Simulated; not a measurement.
# Nb2N2O6, PBE: a self-consistent calculation at fixed positions

Program: an electronic-structure code (development build), plane waves with its own PAW datasets. The cell is a known structure type with other elements put in, at an estimated volume. It was generated, and needn't be a real material.

## Input

Lengths are in Å, energies in eV and positions fractional. Keys for the starting density, mixing and convergence are left out.

```yaml
crystal:
  lattice:
    - [1.945789, -4.365195, 0.0]
    - [0.0, 2.616264, -3.999527]
    - [5.869341, 0.0, 0.0]
  atoms:
    - { symbol: Nb, position: [0.0, 0.0, 0.0] }
    - { symbol: Nb, position: [0.0, 0.5, 0.5] }
    - { symbol: "N", position: [0.5, 0.75, 0.75] }
    - { symbol: "N", position: [0.5, 0.25, 0.25] }
    - { symbol: O, position: [0.986, 0.75, 0.75] }
    - { symbol: O, position: [0.5, 0.236, 0.75] }
    - { symbol: O, position: [0.014, 0.264, 0.75] }
    - { symbol: O, position: [0.014, 0.25, 0.25] }
    - { symbol: O, position: [0.5, 0.764, 0.25] }
    - { symbol: O, position: [0.986, 0.736, 0.25] }
kpoints:
  mp_grid: { grid: [5, 5, 4], shift: [0.5, 0.0, 0.0] }
magnetization:
  spin_polarized: false
scf:
  occupations: { method: cold, width: 0.0258 }
  lower_state_search: "off"
hamiltonian:
  pseudopotentials: { kind: paw }
  xc: pbe
basis:
  ecutwfc: 420
```

## Result

- Free energy: -13262.8475 eV per cell, -1326.2847 eV per atom (its zero depends on the PAW datasets)
- Energy extrapolated to zero smearing: -13262.8475 eV per cell
- Valence electrons: 72
- k-points at the start of the run: 33
- Spin: not polarised

Electrons near each atom are the smooth valence density's integral over a sphere (radii in Å: Nb 1.40, N 1.02, O 0.95). The spheres may overlap, only waves up to 11 Å⁻¹ are summed, and the values aren't ionic charges.

| Atom | Electrons |
|---|---|
| Nb 1 | 12.85 |
| Nb 2 | 12.85 |
| N 3 | 4.08 |
| N 4 | 4.08 |
| O 5 | 5.78 |
| O 6 | 5.78 |
| O 7 | 5.78 |
| O 8 | 5.78 |
| O 9 | 5.78 |
| O 10 | 5.78 |

Long-wave Fourier components of the smooth valence density, as its integral over the cell times exp(-iG·r), in electrons:

| h k l | d, Å | Re | Im |
|---|---|---|---|
| 0 1 1 | 3.653 | 18.4 | 0.00 |
| 1 -1 1 | 3.653 | 18.4 | 0.00 |
| 1 0 0 | 3.653 | 18.4 | 0.00 |
| 0 1 -1 | 2.833 | 9.73 | 0.00 |
| 1 0 2 | 2.833 | 9.73 | 0.00 |
| 1 -1 -1 | 2.833 | 9.73 | 0.00 |
| 0 0 2 | 2.590 | -18.0 | 0.00 |
| 1 -2 0 | 2.390 | 7.80 | 0.00 |
| 1 1 1 | 2.390 | 7.81 | 0.00 |
| 2 -1 1 | 2.390 | 7.81 | 0.00 |
| 2 -1 2 | 2.170 | -2.37 | 0.00 |
| 1 1 2 | 2.170 | 2.37 | 0.00 |
| 1 -2 1 | 2.170 | 2.37 | 0.00 |
| 1 -2 -1 | 2.170 | -2.37 | 0.00 |

This state isn't known to be the ground state.
